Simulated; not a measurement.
# S4Cr2Cu2, r2SCAN +U: a self-consistent calculation at fixed positions

Program: an electronic-structure code (development build), plane waves with its own PAW datasets. The cell matches entry 1537383 of the Crystallography Open Database, at 0.964 times its volume per atom.

## Input

Lengths are in Å, energies in eV and positions fractional. Keys for the starting density, mixing and convergence are left out.

```yaml
crystal:
  lattice:
    - [0.0, 1.99167957, 12.42762213]
    - [-1.72485121, -0.99584966, 12.42762213]
    - [1.72485121, -0.99584966, 12.42762213]
  atoms:
    - { symbol: S, position: [0.13, 0.13, 0.13] }
    - { symbol: S, position: [0.63, 0.63, 0.63] }
    - { symbol: Cr, position: [0.43, 0.43, 0.43], spin: 3.0 }
    - { symbol: Cr, position: [0.93, 0.93, 0.93], spin: 3.0 }
    - { symbol: S, position: [0.065, 0.065, 0.065] }
    - { symbol: S, position: [0.565, 0.565, 0.565] }
    - { symbol: Cu, position: [0.0, 0.0, 0.0], spin: 1.0 }
    - { symbol: Cu, position: [0.5, 0.5, 0.5], spin: 1.0 }
kpoints:
  mp_grid: { grid: [6, 6, 6], shift: [0.5, 0.5, 0.5] }
magnetization:
  spin_polarized: true
scf:
  occupations: { method: fermi_dirac, width: 0.0282 }
hamiltonian:
  pseudopotentials: { kind: paw }
  xc: r2scan
  hubbard:
    projectors: all-electron-ortho-atomic
    sites: [{ species: Cr, l: d, u_eff: 2.56 }]
basis:
  ecutwfc: 500
```

## Result

- Free energy: -23650.0971 eV per cell, -2956.2621 eV per atom (its zero depends on the PAW datasets)
- Energy extrapolated to zero smearing: -23650.0957 eV per cell
- Valence electrons: 90
- k-points at the start of the run: 28
- Spin: collinear
- Total spin moment of the cell: about 6.0 μB

Electrons near each atom are the smooth valence density's integral over a sphere (radii in Å: S 1.32, Cr 1.40, Cu 1.40). The spheres may overlap, only waves up to 11 Å⁻¹ are summed, and the values aren't ionic charges. The spin moments are the program's own, from other spheres that don't overlap.

| Atom | Electrons | Spin moment, μB |
|---|---|---|
| S 1 | 5.74 | -0.11 |
| S 2 | 5.74 | -0.11 |
| Cr 3 | 13.83 | 2.94 |
| Cr 4 | 13.83 | 2.94 |
| S 5 | 5.63 | -0.19 |
| S 6 | 5.63 | -0.19 |
| Cu 7 | 18.50 | -0.04 |
| Cu 8 | 18.50 | -0.04 |

Long-wave Fourier components of the smooth valence density, as its integral over the cell times exp(-iG·r), in electrons:

| h k l | d, Å | Re | Im |
|---|---|---|---|
| 2 2 2 | 6.214 | 7.68 | 15.4 |
| 4 4 4 | 3.107 | 35.8 | -8.62 |
| 0 1 1 | 2.950 | 44.0 | 5.48 |
| 1 0 1 | 2.950 | 44.0 | 5.48 |
| 1 1 0 | 2.950 | 44.0 | 5.48 |
| 2 1 1 | 2.845 | 20.0 | 13.7 |
| 1 2 1 | 2.845 | 20.0 | 13.7 |
| 1 1 2 | 2.845 | 20.0 | 13.7 |
| 2 3 3 | 2.515 | 11.2 | -6.48 |
| 3 3 2 | 2.515 | 11.2 | -6.48 |
| 3 2 3 | 2.515 | 11.2 | -6.48 |
| 4 3 3 | 2.331 | 18.1 | -15.1 |
| 3 4 3 | 2.331 | 18.1 | -15.1 |
| 3 3 4 | 2.331 | 18.1 | -15.1 |

This state isn't known to be the ground state.
